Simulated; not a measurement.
# Ge2AlOs2, PBEsol: a self-consistent calculation at fixed positions

Program: an electronic-structure code (development build), plane waves with its own PAW datasets. The cell is a known structure type with other elements put in, at an estimated volume. It was generated, and needn't be a real material.

## Input

Lengths are in Å, energies in eV and positions fractional. Keys for the starting density, mixing and convergence are left out.

```yaml
crystal:
  lattice:
    - [0.0, 3.98118735, 0.0]
    - [3.98118735, 0.0, 0.0]
    - [1.99059367, 1.99059367, -4.64471824]
  atoms:
    - { symbol: Ge, position: [0.375, 0.375, 0.25] }
    - { symbol: Ge, position: [0.625, 0.625, 0.75] }
    - { symbol: Al, position: [0.0, 0.0, 0.0] }
    - { symbol: Os, position: [0.75, 0.25, 0.5], spin: 2, spin_axis: [0.68439, -0.11357, -0.72022] }
    - { symbol: Os, position: [0.25, 0.75, 0.5], spin: 2, spin_axis: [0.91942, -0.06645, 0.38761] }
kpoints:
  mp_grid: { grid: [5, 5, 4], shift: [0.0, 0.0, 0.0] }
magnetization:
  noncollinear: true
  spin_orbit: false
scf:
  occupations: { method: fermi_dirac, width: 0.0693 }
hamiltonian:
  pseudopotentials: { kind: paw }
  xc: pbesol
basis:
  ecutwfc: 420
```

## Result

- Free energy: -31530.8386 eV per cell, -6306.1677 eV per atom (its zero depends on the PAW datasets)
- Energy extrapolated to zero smearing: -31530.8117 eV per cell
- Valence electrons: 63
- k-points at the start of the run: 33
- Spin: spinor wavefunctions, with every site's spin moment under 0.01 μB

Electrons near each atom are the smooth valence density's integral over a sphere (radii in Å: Ge 1.40, Al 1.40, Os 1.40). The spheres may overlap, only waves up to 11 Å⁻¹ are summed, and the values aren't ionic charges.

| Atom | Electrons |
|---|---|
| Ge 1 | 14.25 |
| Ge 2 | 14.25 |
| Al 3 | 1.81 |
| Os 4 | 15.45 |
| Os 5 | 15.45 |

Long-wave Fourier components of the smooth valence density, as its integral over the cell times exp(-iG·r), in electrons:

| h k l | d, Å | Re | Im |
|---|---|---|---|
| 0 0 1 | 4.645 | -23.6 | 0.00 |
| 0 1 0 | 3.659 | -14.3 | 0.00 |
| 0 1 1 | 3.659 | -14.3 | 0.00 |
| 1 0 0 | 3.659 | -14.3 | 0.00 |
| 1 0 1 | 3.659 | -14.3 | 0.00 |
| 1 -1 0 | 2.815 | 1.89 | 0.00 |
| 1 1 1 | 2.815 | 1.89 | 0.00 |
| 0 1 2 | 2.444 | 12.1 | 0.00 |
| 1 0 2 | 2.444 | 12.1 | 0.00 |
| 0 1 -1 | 2.444 | 12.1 | 0.00 |
| 1 0 -1 | 2.444 | 12.1 | 0.00 |
| 1 -1 1 | 2.408 | 13.9 | 0.00 |
| 1 -1 -1 | 2.408 | 13.9 | 0.00 |
| 1 1 0 | 2.408 | 13.9 | 0.00 |

This state isn't known to be the ground state.
